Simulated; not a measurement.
# NbSn, PBE: a self-consistent calculation at fixed positions

Program: an electronic-structure code (development build), plane waves with its own PAW datasets. The cell is a known structure type with other elements put in, then strained and with its atoms displaced. It was generated, and needn't be a real material.

## Input

Lengths are in Å, energies in eV and positions fractional. Keys for the starting density, mixing and convergence are left out.

```yaml
crystal:
  lattice:
    - [-0.121027, 2.716847, 2.868591]
    - [2.673025, -0.017281, 2.764845]
    - [2.73221, 2.672286, -0.076466]
  atoms:
    - { symbol: Nb, position: [0.992211, 0.99388, 0.014079] }
    - { symbol: Sn, position: [0.5039, 0.495496, 0.517785] }
kpoints:
  mp_grid: { grid: [5, 6, 6], shift: [0.0, 0.0, 0.5] }
magnetization:
  spin_polarized: false
scf:
  occupations: { method: fermi_dirac }
  lower_state_search: "off"
hamiltonian:
  pseudopotentials: { kind: paw }
  xc: pbe
basis:
  ecutwfc: 420
```

## Result

- Free energy: -10575.5937 eV per cell, -5287.7969 eV per atom (its zero depends on the PAW datasets)
- Energy extrapolated to zero smearing: -10575.5604 eV per cell
- Valence electrons: 27
- k-points at the start of the run: 90
- Spin: not polarised

Electrons near each atom are the smooth valence density's integral over a sphere (radii in Å: Nb 1.40, Sn 1.40). The spheres may overlap, only waves up to 11 Å⁻¹ are summed, and the values aren't ionic charges.

| Atom | Electrons |
|---|---|
| Nb 1 | 11.34 |
| Sn 2 | 12.63 |

Long-wave Fourier components of the smooth valence density, as its integral over the cell times exp(-iG·r), in electrons:

| h k l | d, Å | Re | Im |
|---|---|---|---|
| 1 0 0 | 3.302 | -1.38 | 0.59 |
| 0 0 1 | 3.230 | -1.36 | 0.33 |
| 0 1 0 | 3.147 | -1.40 | 0.03 |
| 1 1 1 | 3.118 | -1.35 | 0.91 |
| 1 1 0 | 2.850 | 14.1 | 0.59 |
| 0 1 1 | 2.758 | 13.6 | -0.93 |
| 1 0 1 | 2.703 | 13.2 | -1.23 |
| 1 0 -1 | 2.049 | 9.21 | 1.00 |
| 2 1 1 | 1.970 | 8.67 | -0.50 |
| 0 1 -1 | 1.953 | 8.51 | 1.15 |
| 1 -1 0 | 1.952 | 8.55 | -0.23 |
| 1 2 1 | 1.922 | 8.40 | -0.26 |
| 1 1 2 | 1.909 | 8.13 | -1.37 |
| 2 1 0 | 1.744 | -1.44 | 0.47 |

This state isn't known to be the ground state.
